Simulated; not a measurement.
# AlNa, PBE: a self-consistent calculation at fixed positions

Program: an electronic-structure code (development build), plane waves with its own PAW datasets. The cell is a known structure type with other elements put in, then strained and with its atoms displaced. It was generated, and needn't be a real material.

## Input

Lengths are in Å, energies in eV and positions fractional. Keys for the starting density, mixing and convergence are left out.

```yaml
crystal:
  lattice:
    - [3.322207, -0.009947, 0.041448]
    - [-0.009947, 3.234059, 0.00878]
    - [0.041448, 0.00878, 3.280505]
  atoms:
    - { symbol: Al, position: [0.481329, 0.476757, 0.495846] }
    - { symbol: Na, position: [0.965617, 0.960731, 0.047067] }
kpoints:
  mp_grid: { grid: [5, 6, 6], shift: [0.5, 0.0, 0.0] }
magnetization:
  spin_polarized: false
scf:
  occupations: { method: fermi_dirac }
  lower_state_search: "off"
hamiltonian:
  pseudopotentials: { kind: paw }
  xc: pbe
basis:
  ecutwfc: 420
```

## Result

- Free energy: -2022.7952 eV per cell, -1011.3976 eV per atom (its zero depends on the PAW datasets)
- Energy extrapolated to zero smearing: -2022.7814 eV per cell
- Valence electrons: 12
- k-points at the start of the run: 92
- Spin: not polarised

Electrons near each atom are the smooth valence density's integral over a sphere (radii in Å: Al 1.40, Na 1.40). The spheres may overlap, only waves up to 11 Å⁻¹ are summed, and the values aren't ionic charges.

| Atom | Electrons |
|---|---|
| Al 1 | 1.94 |
| Na 2 | 8.65 |

Long-wave Fourier components of the smooth valence density, as its integral over the cell times exp(-iG·r), in electrons:

| h k l | d, Å | Re | Im |
|---|---|---|---|
| 1 0 0 | 3.321 | 6.04 | 1.40 |
| 0 0 1 | 3.280 | 5.90 | -2.03 |
| 0 1 0 | 3.234 | 6.00 | 1.58 |
| 1 0 1 | 2.364 | 5.91 | -0.46 |
| 1 -1 0 | 2.324 | 5.84 | -0.18 |
| 1 1 0 | 2.310 | 5.21 | 2.59 |
| 0 1 1 | 2.309 | 5.81 | -0.28 |
| 1 0 -1 | 2.305 | 5.07 | 2.84 |
| 0 1 -1 | 2.296 | 4.96 | 2.99 |
| 1 -1 1 | 1.909 | 5.02 | -1.65 |
| 1 1 1 | 1.908 | 5.21 | 0.90 |
| 1 -1 -1 | 1.884 | 5.07 | 1.33 |
| 1 1 -1 | 1.870 | 3.82 | 3.52 |
| 2 0 0 | 1.661 | 4.01 | 1.87 |

This state isn't known to be the ground state.
